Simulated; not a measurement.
# Ca2Pd10, PBE: a self-consistent calculation at fixed positions

Program: an electronic-structure code (development build), plane waves with its own PAW datasets. The cell matches entry 1527060 of the Crystallography Open Database, at 1.007 times its volume per atom.

## Input

Lengths are in Å, energies in eV and positions fractional. Keys for the starting density, mixing and convergence are left out.

```yaml
crystal:
  lattice:
    - [10.31887307, 0.0, 0.0]
    - [-2.57971827, 4.46820035, 0.0]
    - [0.0, 0.0, 4.23420632]
  atoms:
    - { symbol: Ca, position: [0.0, 0.0, 0.0] }
    - { symbol: Ca, position: [0.5, 0.0, 0.0] }
    - { symbol: Pd, position: [0.25, 0.0, 0.5] }
    - { symbol: Pd, position: [0.75, 0.0, 0.5] }
    - { symbol: Pd, position: [0.25, 0.5, 0.5] }
    - { symbol: Pd, position: [0.75, 0.5, 0.5] }
    - { symbol: Pd, position: [0.0, 0.5, 0.5] }
    - { symbol: Pd, position: [0.5, 0.5, 0.5] }
    - { symbol: Pd, position: [0.16665, 0.6667, 0.0] }
    - { symbol: Pd, position: [0.66665, 0.6667, 0.0] }
    - { symbol: Pd, position: [0.3333, 0.3333, 0.0] }
    - { symbol: Pd, position: [0.8333, 0.3333, 0.0] }
kpoints:
  mp_grid: { grid: [2, 4, 4], shift: [0.5, 0.0, 0.0] }
magnetization:
  spin_polarized: true
scf:
  occupations: { method: fermi_dirac, width: 0.018 }
hamiltonian:
  pseudopotentials: { kind: paw }
  xc: pbe
basis:
  ecutwfc: 420
```

## Result

- Free energy: -73365.2798 eV per cell, -6113.7733 eV per atom (its zero depends on the PAW datasets)
- Energy extrapolated to zero smearing: -73365.2762 eV per cell
- Valence electrons: 200
- k-points at the start of the run: 12
- Spin: collinear, with every site's spin moment under 0.01 μB

Electrons near each atom are the smooth valence density's integral over a sphere (radii in Å: Ca 1.40, Pd 1.40). The spheres may overlap, only waves up to 11 Å⁻¹ are summed, and the values aren't ionic charges.

| Atom | Electrons |
|---|---|
| Ca 1 | 8.51 |
| Ca 2 | 8.51 |
| Pd 3 | 17.61 |
| Pd 4 | 17.61 |
| Pd 5 | 17.61 |
| Pd 6 | 17.61 |
| Pd 7 | 17.60 |
| Pd 8 | 17.60 |
| Pd 9 | 17.57 |
| Pd 10 | 17.57 |
| Pd 11 | 17.57 |
| Pd 12 | 17.57 |

Long-wave Fourier components of the smooth valence density, as its integral over the cell times exp(-iG·r), in electrons:

| h k l | d, Å | Re | Im |
|---|---|---|---|
| 2 -1 0 | 4.468 | -43.9 | -0.01 |
| 2 0 0 | 4.468 | -43.9 | -0.01 |
| 0 1 0 | 4.468 | -43.8 | 0.00 |
| 0 0 1 | 4.234 | -14.1 | 0.00 |
| 2 -1 1 | 3.073 | 11.3 | -0.01 |
| 2 -1 -1 | 3.073 | 11.3 | -0.01 |
| 2 0 1 | 3.073 | 11.4 | -0.01 |
| 2 0 -1 | 3.073 | 11.4 | -0.01 |
| 0 1 1 | 3.073 | 11.4 | 0.00 |
| 0 1 -1 | 3.073 | 11.4 | 0.00 |
| 4 -1 0 | 2.580 | 29.7 | 0.03 |
| 2 -2 0 | 2.580 | 29.8 | 0.01 |
| 2 1 0 | 2.580 | 29.7 | 0.01 |
| 4 -2 0 | 2.234 | 42.6 | -0.01 |

This state isn't known to be the ground state.
